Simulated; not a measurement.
# Se4La2RbMo, r2SCAN: a self-consistent calculation at fixed positions

Program: an electronic-structure code (development build), plane waves with its own PAW datasets. The cell is a crystal's, with a point defect. It was generated, and needn't be a real material.

## Input

Lengths are in Å, energies in eV and positions fractional. Keys for the starting density, mixing and convergence are left out.

```yaml
crystal:
  lattice:
    - [6.29708, 3.6644, -0.097064]
    - [-2.117995, 3.697255, 0.018558]
    - [1.995919, 1.20016, 7.683527]
  atoms:
    - { symbol: Se, position: [0.260837, 0.518934, 0.698266] }
    - { symbol: Se, position: [0.738148, 0.018222, 0.731184] }
    - { symbol: Se, position: [0.254079, 0.052849, 0.305827] }
    - { symbol: Se, position: [0.748736, 0.48151, 0.260535] }
    - { symbol: La, position: [0.996342, 0.516137, 0.478661] }
    - { symbol: La, position: [0.481143, 0.965901, 0.505727] }
    - { symbol: Rb, position: [0.983807, 0.004679, 0.996136] }
    - { symbol: Mo, position: [0.521391, 0.488247, 0.981858] }
kpoints:
  mp_grid: { grid: [3, 4, 3], shift: [0.0, 0.5, 0.0] }
magnetization:
  spin_polarized: true
scf:
  occupations: { method: fermi_dirac, width: 0.0188 }
hamiltonian:
  pseudopotentials: { kind: paw }
  xc: r2scan
basis:
  ecutwfc: 500
```

## Result

- Free energy: -42697.2752 eV per cell, -5337.1594 eV per atom (its zero depends on the PAW datasets)
- Energy extrapolated to zero smearing: -42697.2752 eV per cell
- Valence electrons: 109
- k-points at the start of the run: 18
- Spin: collinear
- Total spin moment of the cell: about 5.0 μB

Electrons near each atom are the smooth valence density's integral over a sphere (radii in Å: Se 1.40, La 1.40, Rb 1.40, Mo 1.40). The spheres may overlap, only waves up to 11 Å⁻¹ are summed, and the values aren't ionic charges. The spin moments are the program's own, from other spheres that don't overlap.

| Atom | Electrons | Spin moment, μB |
|---|---|---|
| Se 1 | 15.23 | 0.01 |
| Se 2 | 15.12 | 0.02 |
| Se 3 | 15.26 | 0.02 |
| Se 4 | 15.15 | 0.00 |
| La 5 | 8.19 | 0.06 |
| La 6 | 8.31 | 0.02 |
| Rb 7 | 7.52 | 0.01 |
| Mo 8 | 12.19 | 3.78 |

Long-wave Fourier components of the smooth valence density, as its integral over the cell times exp(-iG·r), in electrons:

| h k l | d, Å | Re | Im |
|---|---|---|---|
| 0 0 1 | 7.714 | -10.6 | 0.80 |
| 1 0 0 | 7.001 | -7.28 | 1.61 |
| 1 0 1 | 6.092 | -3.79 | 5.98 |
| 1 0 -1 | 4.589 | -3.77 | 12.8 |
| 0 1 0 | 4.261 | -4.92 | -4.71 |
| 1 0 2 | 3.861 | -0.71 | -3.33 |
| 0 0 2 | 3.857 | -18.6 | 2.74 |
| 0 1 1 | 3.744 | -9.81 | 0.48 |
| 0 1 -1 | 3.716 | 0.48 | -3.18 |
| 1 1 0 | 3.646 | 4.09 | -0.92 |
| 1 -1 0 | 3.633 | 3.07 | -0.95 |
| 2 0 1 | 3.583 | 14.7 | -2.54 |
| 1 1 1 | 3.509 | -21.4 | 7.31 |
| 2 0 0 | 3.500 | -24.5 | 0.33 |

This state isn't known to be the ground state.
